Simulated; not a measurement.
# K2NaF6MoMg2Sb2Ba, PBE: a self-consistent calculation at fixed positions

Program: an electronic-structure code (development build), plane waves with its own PAW datasets. The cell is a stack of two films. It was generated, and needn't be a real material.

## Input

Lengths are in Å, energies in eV and positions fractional. Keys for the starting density, mixing and convergence are left out.

```yaml
crystal:
  lattice:
    - [5.20481, 0.071036, -0.016857]
    - [2.663924, 4.663962, -0.022567]
    - [-0.041049, -0.039756, 12.609928]
  atoms:
    - { symbol: K, position: [0.931652, 0.224903, 0.171086] }
    - { symbol: K, position: [0.590251, 0.892856, 0.401543] }
    - { symbol: Na, position: [0.266879, 0.553804, 0.28765] }
    - { symbol: F, position: [0.44336, 0.208486, 0.173733] }
    - { symbol: F, position: [0.919134, 0.73364, 0.166175] }
    - { symbol: F, position: [0.103818, 0.902693, 0.409386] }
    - { symbol: F, position: [0.612566, 0.384307, 0.411378] }
    - { symbol: F, position: [0.086844, 0.382798, 0.410857] }
    - { symbol: F, position: [0.447419, 0.718415, 0.16718] }
    - { symbol: Mo, position: [0.610075, 0.883387, 0.057019] }
    - { symbol: Mg, position: [0.963182, 0.370195, 0.557675] }
    - { symbol: Mg, position: [0.296359, 0.710616, 0.916794] }
    - { symbol: Sb, position: [0.962023, 0.370669, 0.864501] }
    - { symbol: Sb, position: [0.28616, 0.711436, 0.610436] }
    - { symbol: Ba, position: [0.61859, 0.042009, 0.738819] }
kpoints:
  mp_grid: { grid: [4, 4, 2], shift: [0.5, 0.0, 0.0] }
magnetization:
  spin_polarized: false
scf:
  occupations: { method: fermi_dirac }
  lower_state_search: "off"
hamiltonian:
  pseudopotentials: { kind: paw }
  xc: pbe
basis:
  ecutwfc: 420
```

## Result

- Free energy: -37140.0735 eV per cell, -2476.0049 eV per atom (its zero depends on the PAW datasets)
- Energy extrapolated to zero smearing: -37139.9084 eV per cell
- Valence electrons: 143
- k-points at the start of the run: 16
- Spin: not polarised

Electrons near each atom are the smooth valence density's integral over a sphere (radii in Å: K 1.40, Na 1.40, F 0.96, Mo 1.40, Mg 1.40, Sb 1.40, Ba 1.40). The spheres may overlap, only waves up to 11 Å⁻¹ are summed, and the values aren't ionic charges.

| Atom | Electrons |
|---|---|
| K 1 | 7.89 |
| K 2 | 7.91 |
| Na 3 | 8.64 |
| F 4 | 6.70 |
| F 5 | 6.73 |
| F 6 | 6.65 |
| F 7 | 6.66 |
| F 8 | 6.72 |
| F 9 | 6.71 |
| Mo 10 | 12.51 |
| Mg 11 | 8.90 |
| Mg 12 | 8.81 |
| Sb 13 | 13.06 |
| Sb 14 | 13.02 |
| Ba 15 | 7.41 |

Long-wave Fourier components of the smooth valence density, as its integral over the cell times exp(-iG·r), in electrons:

| h k l | d, Å | Re | Im |
|---|---|---|---|
| 0 0 1 | 12.610 | -2.91 | -17.5 |
| 0 0 2 | 6.305 | 2.63 | -0.87 |
| 0 1 0 | 4.627 | -10.5 | 11.9 |
| 1 1 0 | 4.589 | -0.81 | -8.75 |
| 1 0 0 | 4.484 | 0.85 | -9.47 |
| 0 1 -1 | 4.352 | 5.47 | 7.78 |
| 0 1 1 | 4.335 | 11.5 | 3.27 |
| 1 1 -1 | 4.324 | -22.1 | -5.12 |
| 1 1 1 | 4.300 | -1.90 | 2.19 |
| 1 0 -1 | 4.229 | -8.45 | 1.41 |
| 1 0 1 | 4.222 | -6.28 | 17.8 |
| 0 0 3 | 4.203 | -17.6 | -1.27 |
| 0 1 -2 | 3.741 | -9.89 | 16.6 |
| 1 1 -2 | 3.725 | -6.39 | -16.8 |

This state isn't known to be the ground state.
